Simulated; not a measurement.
# Se8BiMo6, r2SCAN: a self-consistent calculation at fixed positions

Program: an electronic-structure code (development build), plane waves with its own PAW datasets. The cell is a known structure type with other elements put in, then strained and with its atoms displaced. It was generated, and needn't be a real material.

## Input

Lengths are in Å, energies in eV and positions fractional. Keys for the starting density, mixing and convergence are left out.

```yaml
crystal:
  lattice:
    - [4.842962, 2.772539, 3.946196]
    - [-4.771605, 2.688747, 3.918485]
    - [-0.036887, -5.453991, 3.927255]
  atoms:
    - { symbol: Se, position: [0.235738, 0.217591, 0.242123] }
    - { symbol: Se, position: [0.752762, 0.742486, 0.747749] }
    - { symbol: Se, position: [0.370951, 0.115086, 0.737358] }
    - { symbol: Se, position: [0.765721, 0.406562, 0.118509] }
    - { symbol: Se, position: [0.125181, 0.735358, 0.382449] }
    - { symbol: Se, position: [0.610796, 0.869087, 0.269195] }
    - { symbol: Se, position: [0.267428, 0.600768, 0.862105] }
    - { symbol: Se, position: [0.872021, 0.240708, 0.609479] }
    - { symbol: Bi, position: [0.977089, 0.00694, 0.9999] }
    - { symbol: Mo, position: [0.229391, 0.406366, 0.551762] }
    - { symbol: Mo, position: [0.5536, 0.232285, 0.421109] }
    - { symbol: Mo, position: [0.41325, 0.556563, 0.22877] }
    - { symbol: Mo, position: [0.746015, 0.569254, 0.442994] }
    - { symbol: Mo, position: [0.443307, 0.760865, 0.594426] }
    - { symbol: Mo, position: [0.591806, 0.434193, 0.765984] }
kpoints:
  mp_grid: { grid: [3, 3, 3], shift: [0.0, 0.0, 0.0] }
magnetization:
  spin_polarized: false
scf:
  occupations: { method: fermi_dirac }
  lower_state_search: "off"
hamiltonian:
  pseudopotentials: { kind: paw }
  xc: r2scan
basis:
  ecutwfc: 500
```

## Result

- Free energy: -86048.6097 eV per cell, -5736.5740 eV per atom (its zero depends on the PAW datasets)
- Energy extrapolated to zero smearing: -86048.5129 eV per cell
- Valence electrons: 227
- k-points at the start of the run: 14
- Spin: not polarised

Electrons near each atom are the smooth valence density's integral over a sphere (radii in Å: Se 1.40, Bi 1.40, Mo 1.40). The spheres may overlap, only waves up to 11 Å⁻¹ are summed, and the values aren't ionic charges.

| Atom | Electrons |
|---|---|
| Se 1 | 15.31 |
| Se 2 | 15.58 |
| Se 3 | 15.27 |
| Se 4 | 15.20 |
| Se 5 | 15.20 |
| Se 6 | 15.31 |
| Se 7 | 15.36 |
| Se 8 | 15.26 |
| Bi 9 | 12.58 |
| Mo 10 | 12.95 |
| Mo 11 | 12.95 |
| Mo 12 | 12.86 |
| Mo 13 | 13.14 |
| Mo 14 | 13.07 |
| Mo 15 | 13.05 |

Long-wave Fourier components of the smooth valence density, as its integral over the cell times exp(-iG·r), in electrons:

| h k l | d, Å | Re | Im |
|---|---|---|---|
| 1 0 0 | 6.835 | -29.5 | 1.05 |
| 0 1 0 | 6.733 | -30.4 | -0.95 |
| 0 0 1 | 6.720 | -32.7 | 1.44 |
| 1 -1 0 | 4.807 | 15.1 | 1.71 |
| 0 1 1 | 4.804 | 7.12 | -0.83 |
| 1 0 1 | 4.802 | 10.9 | -1.54 |
| 1 1 0 | 4.786 | 7.64 | -7.79 |
| 1 0 -1 | 4.781 | 15.4 | 3.69 |
| 0 1 -1 | 4.710 | 9.24 | 1.43 |
| 1 1 1 | 3.931 | 16.8 | 1.39 |
| 1 -1 -1 | 3.930 | 15.0 | -0.46 |
| 1 -1 1 | 3.889 | 12.7 | 1.37 |
| 1 1 -1 | 3.867 | 14.6 | -3.39 |
| 2 0 0 | 3.417 | -32.9 | 3.15 |

This state isn't known to be the ground state.
